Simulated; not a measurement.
# Nb2Cu4S8K2, a composed functional: a self-consistent calculation at fixed positions

Program: an electronic-structure code (development build), plane waves with its own PAW datasets. The cell is a known structure type with other elements put in, then strained and with its atoms displaced. It was generated, and needn't be a real material.

## Input

Lengths are in Å, energies in eV and positions fractional. Keys for the starting density, mixing and convergence are left out.

```yaml
crystal:
  lattice:
    - [-7.229444, 0.018428, 0.018874]
    - [-0.013981, 0.044246, 5.73398]
    - [-0.029638, 8.619787, 2.940399]
  atoms:
    - { symbol: Nb, position: [0.750464, 0.395213, 0.222816] }
    - { symbol: Nb, position: [0.24816, 0.60453, 0.779981] }
    - { symbol: Cu, position: [0.99788, 0.493808, 0.004245] }
    - { symbol: Cu, position: [0.492419, 0.476441, 0.996937] }
    - { symbol: S, position: [0.749543, 0.740612, 0.002524] }
    - { symbol: S, position: [0.250488, 0.74718, 0.997148] }
    - { symbol: K, position: [0.740203, 0.931794, 0.632258] }
    - { symbol: K, position: [0.248763, 0.566317, 0.37179] }
    - { symbol: S, position: [0.753664, 0.549694, 0.420779] }
    - { symbol: S, position: [0.244118, 0.976401, 0.573139] }
    - { symbol: Cu, position: [0.753959, 0.88958, 0.217293] }
    - { symbol: Cu, position: [0.248343, 0.11154, 0.784609] }
    - { symbol: S, position: [0.004152, 0.140808, 0.213599] }
    - { symbol: S, position: [0.995541, 0.362014, 0.77874] }
    - { symbol: S, position: [0.494096, 0.144456, 0.218065] }
    - { symbol: S, position: [0.512755, 0.360636, 0.778209] }
kpoints:
  mp_grid: { grid: [3, 4, 2], shift: [0.5, 0.0, 0.0] }
magnetization:
  spin_polarized: false
scf:
  occupations: { method: methfessel_paxton, width: 0.1693 }
  lower_state_search: "off"
hamiltonian:
  pseudopotentials: { kind: paw }
  xc: { exchange: rpbe, correlation: pbe }
basis:
  ecutwfc: 420
```

## Result

- Free energy: -45981.1765 eV per cell, -2873.8235 eV per atom (its zero depends on the PAW datasets)
- Energy extrapolated to zero smearing: -45981.1765 eV per cell
- Valence electrons: 168
- k-points at the start of the run: 14
- Spin: not polarised

Electrons near each atom are the smooth valence density's integral over a sphere (radii in Å: Nb 1.40, Cu 1.40, S 1.32, K 1.40). The spheres may overlap, only waves up to 11 Å⁻¹ are summed, and the values aren't ionic charges.

| Atom | Electrons |
|---|---|
| Nb 1 | 11.73 |
| Nb 2 | 11.66 |
| Cu 3 | 18.93 |
| Cu 4 | 18.89 |
| S 5 | 5.53 |
| S 6 | 5.49 |
| K 7 | 7.79 |
| K 8 | 7.80 |
| S 9 | 5.51 |
| S 10 | 5.40 |
| Cu 11 | 18.80 |
| Cu 12 | 18.75 |
| S 13 | 5.45 |
| S 14 | 5.44 |
| S 15 | 5.44 |
| S 16 | 5.42 |

Long-wave Fourier components of the smooth valence density, as its integral over the cell times exp(-iG·r), in electrons:

| h k l | d, Å | Re | Im |
|---|---|---|---|
| 0 0 1 | 8.597 | 42.8 | -0.18 |
| 1 0 0 | 7.229 | 0.70 | -0.41 |
| 1 0 1 | 5.547 | 48.0 | -1.98 |
| 1 0 -1 | 5.519 | -47.4 | 0.56 |
| 0 1 1 | 5.466 | -22.6 | -0.63 |
| 0 1 0 | 5.413 | -24.6 | -0.56 |
| 1 1 1 | 4.373 | 9.02 | -0.95 |
| 1 -1 -1 | 4.346 | -7.82 | -5.12 |
| 1 1 0 | 4.339 | -10.8 | 5.72 |
| 1 -1 0 | 4.326 | 10.5 | 1.82 |
| 0 0 2 | 4.298 | -17.2 | 0.09 |
| 0 1 2 | 4.087 | -37.9 | -4.60 |
| 0 1 -1 | 4.021 | -39.5 | -5.03 |
| 1 0 2 | 3.703 | 24.4 | -2.78 |

This state isn't known to be the ground state.
